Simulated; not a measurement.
# Sr2Sn2H2Ga2Ca3NP, r2SCAN: a self-consistent calculation at fixed positions

Program: an electronic-structure code (development build), plane waves with its own PAW datasets. The cell is a stack of two films. It was generated, and needn't be a real material.

## Input

Lengths are in Å, energies in eV and positions fractional. Keys for the starting density, mixing and convergence are left out.

```yaml
crystal:
  lattice:
    - [4.571285, -0.073693, -0.005612]
    - [-0.079358, 4.870708, 0.014832]
    - [-0.015382, 0.037748, 12.383239]
  atoms:
    - { symbol: Sr, position: [0.329724, 0.909002, 0.051704] }
    - { symbol: Sr, position: [0.827353, 0.927331, 0.357786] }
    - { symbol: Sn, position: [0.836394, 0.376126, 0.158027] }
    - { symbol: Sn, position: [0.335942, 0.357709, 0.472647] }
    - { symbol: H, position: [0.318271, 0.840856, 0.268963] }
    - { symbol: H, position: [0.817965, 0.836883, 0.57529] }
    - { symbol: Ga, position: [0.318668, 0.513946, 0.262632] }
    - { symbol: Ga, position: [0.824663, 0.503793, 0.576524] }
    - { symbol: Ca, position: [0.478378, 0.785848, 0.723453] }
    - { symbol: Ca, position: [0.976537, 0.269169, 0.716498] }
    - { symbol: Ca, position: [0.991292, 0.771907, 0.906006] }
    - { symbol: "N", position: [0.99096, 0.768311, 0.722673] }
    - { symbol: P, position: [0.49506, 0.278468, 0.906132] }
kpoints:
  mp_grid: { grid: [4, 4, 2], shift: [0.5, 0.0, 0.0] }
magnetization:
  spin_polarized: false
scf:
  occupations: { method: fermi_dirac }
  lower_state_search: "off"
hamiltonian:
  pseudopotentials: { kind: paw }
  xc: r2scan
basis:
  ecutwfc: 500
```

## Result

- Free energy: -33411.4652 eV per cell, -2570.1127 eV per atom (its zero depends on the PAW datasets)
- Energy extrapolated to zero smearing: -33411.4296 eV per cell
- Valence electrons: 116
- k-points at the start of the run: 16
- Spin: not polarised

Electrons near each atom are the smooth valence density's integral over a sphere (radii in Å: Sr 1.40, Sn 1.40, H 0.66, Ga 1.40, Ca 1.40, N 1.02, P 1.39). The spheres may overlap, only waves up to 11 Å⁻¹ are summed, and the values aren't ionic charges.

| Atom | Electrons |
|---|---|
| Sr 1 | 8.22 |
| Sr 2 | 8.02 |
| Sn 3 | 12.33 |
| Sn 4 | 12.33 |
| H 5 | 0.70 |
| H 6 | 0.68 |
| Ga 7 | 12.24 |
| Ga 8 | 12.47 |
| Ca 9 | 8.66 |
| Ca 10 | 8.79 |
| Ca 11 | 8.68 |
| N 12 | 4.84 |
| P 13 | 4.39 |

Long-wave Fourier components of the smooth valence density, as its integral over the cell times exp(-iG·r), in electrons:

| h k l | d, Å | Re | Im |
|---|---|---|---|
| 0 0 1 | 12.383 | -8.68 | 0.30 |
| 0 0 2 | 6.191 | -9.37 | -8.71 |
| 0 1 0 | 4.869 | -22.2 | 1.51 |
| 1 0 0 | 4.569 | 8.82 | 0.52 |
| 0 1 1 | 4.540 | 4.54 | 15.5 |
| 0 1 -1 | 4.522 | 23.7 | -0.58 |
| 1 0 -1 | 4.290 | 8.58 | -11.9 |
| 1 0 1 | 4.284 | -5.46 | 5.43 |
| 0 0 3 | 4.128 | -1.24 | 1.81 |
| 0 1 2 | 3.838 | -3.57 | 7.11 |
| 0 1 -2 | 3.816 | 9.59 | -19.1 |
| 1 0 -2 | 3.681 | -16.4 | 4.10 |
| 1 0 2 | 3.672 | 7.72 | -6.16 |
| 1 -1 0 | 3.387 | -2.65 | -0.61 |

This state isn't known to be the ground state.
